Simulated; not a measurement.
# BeK4N2, B3LYP: a self-consistent calculation at fixed positions

Program: an electronic-structure code (development build), plane waves with its own PAW datasets. The cell is a known structure type with other elements put in, at an estimated volume. It was generated, and needn't be a real material.

## Input

Lengths are in Å, energies in eV and positions fractional. Keys for the starting density, mixing and convergence are left out.

```yaml
crystal:
  lattice:
    - [2.70029, 4.677038, 0.0]
    - [-2.70029, 4.677038, 0.0]
    - [0.0, -3.118022, 8.175926]
  atoms:
    - { symbol: Be, position: [0.0, 0.0, 0.0] }
    - { symbol: K, position: [0.37615, 0.37615, 0.12845] }
    - { symbol: K, position: [0.62385, 0.62385, 0.87155] }
    - { symbol: "N", position: [0.07985, 0.07985, 0.23955] }
    - { symbol: "N", position: [0.92015, 0.92015, 0.76045] }
    - { symbol: K, position: [0.20833, 0.20833, 0.62499] }
    - { symbol: K, position: [0.79167, 0.79167, 0.37501] }
kpoints:
  mp_grid: { grid: [2, 2, 1], shift: [0, 0, 0] }
magnetization:
  spin_polarized: false
scf:
  occupations: { method: fermi_dirac }
hamiltonian:
  pseudopotentials: { kind: paw }
  xc: b3lyp
basis:
  ecutwfc: 420
```

## Result

The hybrid ran on the mesh above. Its free energy and density were then corrected to a 4×4×3 mesh, by adding the change that a BLYP run showed between the two meshes.

- Free energy: -7037.5832 eV per cell, -1005.3690 eV per atom (its zero depends on the PAW datasets)
- Valence electrons: 48
- k-points at the start of the run: 3
- Spin: not polarised

Electrons near each atom are the smooth valence density's integral over a sphere (radii in Å: Be 1.31, K 1.40, N 1.02). The spheres may overlap, only waves up to 11 Å⁻¹ are summed, and the values aren't ionic charges.

| Atom | Electrons |
|---|---|
| Be 1 | 1.70 |
| K 2 | 7.83 |
| K 3 | 7.83 |
| N 4 | 4.47 |
| N 5 | 4.47 |
| K 6 | 7.81 |
| K 7 | 7.81 |

Long-wave Fourier components of the smooth valence density, as its integral over the cell times exp(-iG·r), in electrons:

| h k l | d, Å | Re | Im |
|---|---|---|---|
| 0 0 1 | 8.176 | 2.14 | 0.00 |
| 0 1 0 | 4.594 | 3.32 | 0.00 |
| 1 0 0 | 4.594 | 3.32 | 0.00 |
| 1 1 -1 | 4.594 | 3.32 | 0.00 |
| 0 1 -1 | 4.370 | -5.22 | 0.00 |
| 1 0 -1 | 4.370 | -5.22 | 0.00 |
| 1 1 0 | 4.370 | -5.22 | 0.00 |
| 0 0 2 | 4.088 | -8.73 | 0.00 |
| 1 1 -2 | 3.719 | -8.79 | 0.00 |
| 0 1 1 | 3.719 | -8.78 | 0.00 |
| 1 0 1 | 3.719 | -8.78 | 0.00 |
| 0 1 -2 | 3.385 | 13.4 | 0.00 |
| 1 1 1 | 3.385 | 13.4 | 0.00 |
| 1 0 -2 | 3.385 | 13.4 | 0.00 |

This state isn't known to be the ground state.
